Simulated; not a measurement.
# InFO, PBE: a self-consistent calculation at fixed positions

Program: an electronic-structure code (development build), plane waves with its own PAW datasets. The system is an isolated atom, molecule or cluster in a periodic box.

## Input

Lengths are in Å, energies in eV and positions fractional. Keys for the starting density, mixing and convergence are left out.

```yaml
crystal:
  lattice:
    - [14.885828, 0.0, 0.0]
    - [0.0, 14.885828, 0.0]
    - [0.0, 0.0, 14.885828]
  atoms:
    - { symbol: In, position: [0.5, 0.5, 0.5] }
    - { symbol: F, position: [0.600082819, 0.5, 0.569430506] }
    - { symbol: O, position: [0.396577774, 0.5, 0.571747154] }
kpoints:
  mp_grid: { grid: [1, 1, 1], shift: [0.0, 0.0, 0.0] }
magnetization:
  spin_polarized: false
scf:
  occupations: { method: fermi_dirac, width: 0.0254 }
  lower_state_search: "off"
hamiltonian:
  pseudopotentials: { kind: paw }
  xc: pbe
basis:
  ecutwfc: 420
```

## Result

- Free energy: -6968.8767 eV per cell, -2322.9589 eV per atom (its zero depends on the PAW datasets)
- Energy extrapolated to zero smearing: -6968.8767 eV per cell
- Valence electrons: 26
- k-points at the start of the run: 1
- Spin: not polarised

Electrons near each atom are the smooth valence density's integral over a sphere (radii in Å: In 1.40, F 0.96, O 0.95). The spheres may overlap, only waves up to 11 Å⁻¹ are summed, and the values aren't ionic charges.

| Atom | Electrons |
|---|---|
| In 1 | 11.98 |
| F 2 | 6.73 |
| O 3 | 5.45 |

Long-wave Fourier components of the smooth valence density, as its integral over the cell times exp(-iG·r), in electrons:

| h k l | d, Å | Re | Im |
|---|---|---|---|
| 0 0 1 | 14.886 | -24.2 | 5.85 |
| 0 1 0 | 14.886 | -25.5 | 0.00 |
| 1 0 0 | 14.886 | -22.8 | 0.33 |
| 0 1 1 | 10.526 | 23.8 | -5.76 |
| 0 1 -1 | 10.526 | 23.8 | 5.76 |
| 1 0 1 | 10.526 | 21.2 | -4.96 |
| 1 0 -1 | 10.526 | 21.5 | 4.31 |
| 1 1 0 | 10.526 | 22.4 | -0.35 |
| 1 -1 0 | 10.526 | 22.4 | -0.35 |
| 1 1 1 | 8.594 | -20.8 | 4.90 |
| 1 1 -1 | 8.594 | -21.1 | -4.22 |
| 1 -1 1 | 8.594 | -20.8 | 4.90 |
| 1 -1 -1 | 8.594 | -21.1 | -4.22 |
| 0 0 2 | 7.443 | 19.4 | -10.1 |

This state isn't known to be the ground state.
